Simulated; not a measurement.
# Ir2Rb6, a composed functional: a self-consistent calculation at fixed positions

Program: an electronic-structure code (development build), plane waves with its own PAW datasets. The cell is a known structure type with other elements put in, at an estimated volume. It was generated, and needn't be a real material.

## Input

Lengths are in Å, energies in eV and positions fractional. Keys for the starting density, mixing and convergence are left out.

```yaml
crystal:
  lattice:
    - [5.93325401, 0.0, 0.0]
    - [-2.9666265, 5.13835269, 0.0]
    - [0.0, 0.0, 10.51946681]
  atoms:
    - { symbol: Ir, position: [0.3333, 0.6667, 0.25] }
    - { symbol: Ir, position: [0.6666, 0.3333, 0.75] }
    - { symbol: Rb, position: [0.0, 0.0, 0.25] }
    - { symbol: Rb, position: [0.0, 0.0, 0.75] }
    - { symbol: Rb, position: [0.3333, 0.6667, 0.5833] }
    - { symbol: Rb, position: [0.6666, 0.3333, 0.0833] }
    - { symbol: Rb, position: [0.3333, 0.6667, 0.9167] }
    - { symbol: Rb, position: [0.6667, 0.3334, 0.4167] }
kpoints:
  mp_grid: { grid: [4, 4, 2], shift: [0.0, 0.0, 0.5] }
magnetization:
  spin_polarized: false
scf:
  occupations: { method: cold, width: 0.0109 }
  lower_state_search: "off"
hamiltonian:
  pseudopotentials: { kind: paw }
  xc:
    exchange: { pbe: { weight: 1.0, kappa: 0.749, mu: 0.1285 } }
    correlation: lyp
basis:
  ecutwfc: 420
```

## Result

- Free energy: -42823.1478 eV per cell, -5352.8935 eV per atom (its zero depends on the PAW datasets)
- Energy extrapolated to zero smearing: -42823.1478 eV per cell
- Valence electrons: 88
- k-points at the start of the run: 16
- Spin: not polarised

Electrons near each atom are the smooth valence density's integral over a sphere (radii in Å: Ir 1.40, Rb 1.40). The spheres may overlap, only waves up to 11 Å⁻¹ are summed, and the values aren't ionic charges.

| Atom | Electrons |
|---|---|
| Ir 1 | 15.71 |
| Ir 2 | 15.71 |
| Rb 3 | 7.48 |
| Rb 4 | 7.48 |
| Rb 5 | 7.47 |
| Rb 6 | 7.47 |
| Rb 7 | 7.47 |
| Rb 8 | 7.47 |

Long-wave Fourier components of the smooth valence density, as its integral over the cell times exp(-iG·r), in electrons:

| h k l | d, Å | Re | Im |
|---|---|---|---|
| 0 0 2 | 5.260 | -29.2 | 0.00 |
| 0 1 0 | 5.138 | -14.5 | 0.00 |
| 1 0 0 | 5.138 | -14.5 | -0.01 |
| 1 -1 0 | 5.138 | -14.5 | -0.01 |
| 0 1 1 | 4.617 | 13.1 | 0.00 |
| 0 1 -1 | 4.617 | -13.1 | 0.00 |
| 1 0 1 | 4.617 | -13.1 | -0.01 |
| 1 0 -1 | 4.617 | 13.1 | 0.00 |
| 1 -1 1 | 4.617 | 13.1 | 0.00 |
| 1 -1 -1 | 4.617 | -13.1 | 0.00 |
| 0 1 2 | 3.675 | -3.72 | 0.00 |
| 0 1 -2 | 3.675 | -3.72 | 0.00 |
| 1 0 2 | 3.675 | -3.72 | 0.01 |
| 1 0 -2 | 3.675 | -3.71 | 0.00 |

This state isn't known to be the ground state.
